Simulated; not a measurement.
# Rh3Ba2B4, r2SCAN: a self-consistent calculation at fixed positions

Program: an electronic-structure code (development build), plane waves with its own PAW datasets. The cell is a crystal's, with a point defect. It was generated, and needn't be a real material.

## Input

Lengths are in Å, energies in eV and positions fractional. Keys for the starting density, mixing and convergence are left out.

```yaml
crystal:
  lattice:
    - [-1.883122, 2.065221, 5.594649]
    - [3.902326, 0.002195, 0.046593]
    - [0.004389, 7.727755, 0.187056]
  atoms:
    - { symbol: Rh, position: [0.499032, 0.249373, 0.626903] }
    - { symbol: Rh, position: [0.500315, 0.754477, 0.873822] }
    - { symbol: Rh, position: [0.499193, 0.751588, 0.376241] }
    - { symbol: Ba, position: [0.995167, 0.996238, 0.003731] }
    - { symbol: Ba, position: [0.999999, 0.000616, 0.505301] }
    - { symbol: B, position: [0.639483, 0.321571, 0.836394] }
    - { symbol: B, position: [0.636959, 0.324279, 0.345636] }
    - { symbol: B, position: [0.359946, 0.68983, 0.661893] }
    - { symbol: B, position: [0.359488, 0.691756, 0.161737] }
kpoints:
  mp_grid: { grid: [3, 5, 3], shift: [0.5, 0.5, 0.5] }
magnetization:
  spin_polarized: false
scf:
  occupations: { method: fermi_dirac }
  lower_state_search: "off"
hamiltonian:
  pseudopotentials: { kind: paw }
  xc: r2scan
basis:
  ecutwfc: 500
```

## Result

- Free energy: -31802.6206 eV per cell, -3533.6245 eV per atom (its zero depends on the PAW datasets)
- Energy extrapolated to zero smearing: -31802.5419 eV per cell
- Valence electrons: 83
- k-points at the start of the run: 23
- Spin: not polarised

Electrons near each atom are the smooth valence density's integral over a sphere (radii in Å: Rh 1.40, Ba 1.40, B 1.15). The spheres may overlap, only waves up to 11 Å⁻¹ are summed, and the values aren't ionic charges.

| Atom | Electrons |
|---|---|
| Rh 1 | 16.86 |
| Rh 2 | 16.73 |
| Rh 3 | 16.72 |
| Ba 4 | 7.38 |
| Ba 5 | 7.40 |
| B 6 | 2.81 |
| B 7 | 2.87 |
| B 8 | 3.07 |
| B 9 | 2.55 |

Long-wave Fourier components of the smooth valence density, as its integral over the cell times exp(-iG·r), in electrons:

| h k l | d, Å | Re | Im |
|---|---|---|---|
| 0 0 1 | 7.188 | -11.2 | 11.5 |
| 1 0 0 | 5.565 | -36.5 | 0.06 |
| 1 0 1 | 5.484 | 10.4 | -10.3 |
| 1 0 -1 | 3.779 | 8.93 | 9.28 |
| 0 1 0 | 3.710 | 7.07 | 12.7 |
| 1 0 2 | 3.703 | 6.69 | -12.8 |
| 1 -1 0 | 3.655 | 5.64 | 12.2 |
| 0 0 2 | 3.594 | 5.79 | 11.8 |
| 0 1 1 | 3.464 | 8.66 | 8.63 |
| 1 -1 1 | 3.440 | 8.28 | 8.18 |
| 0 1 -1 | 3.151 | -7.72 | 7.59 |
| 1 -1 -1 | 3.102 | -7.83 | 7.70 |
| 2 0 1 | 2.992 | -7.55 | 7.67 |
| 1 1 1 | 2.802 | -7.23 | -6.87 |

This state isn't known to be the ground state.
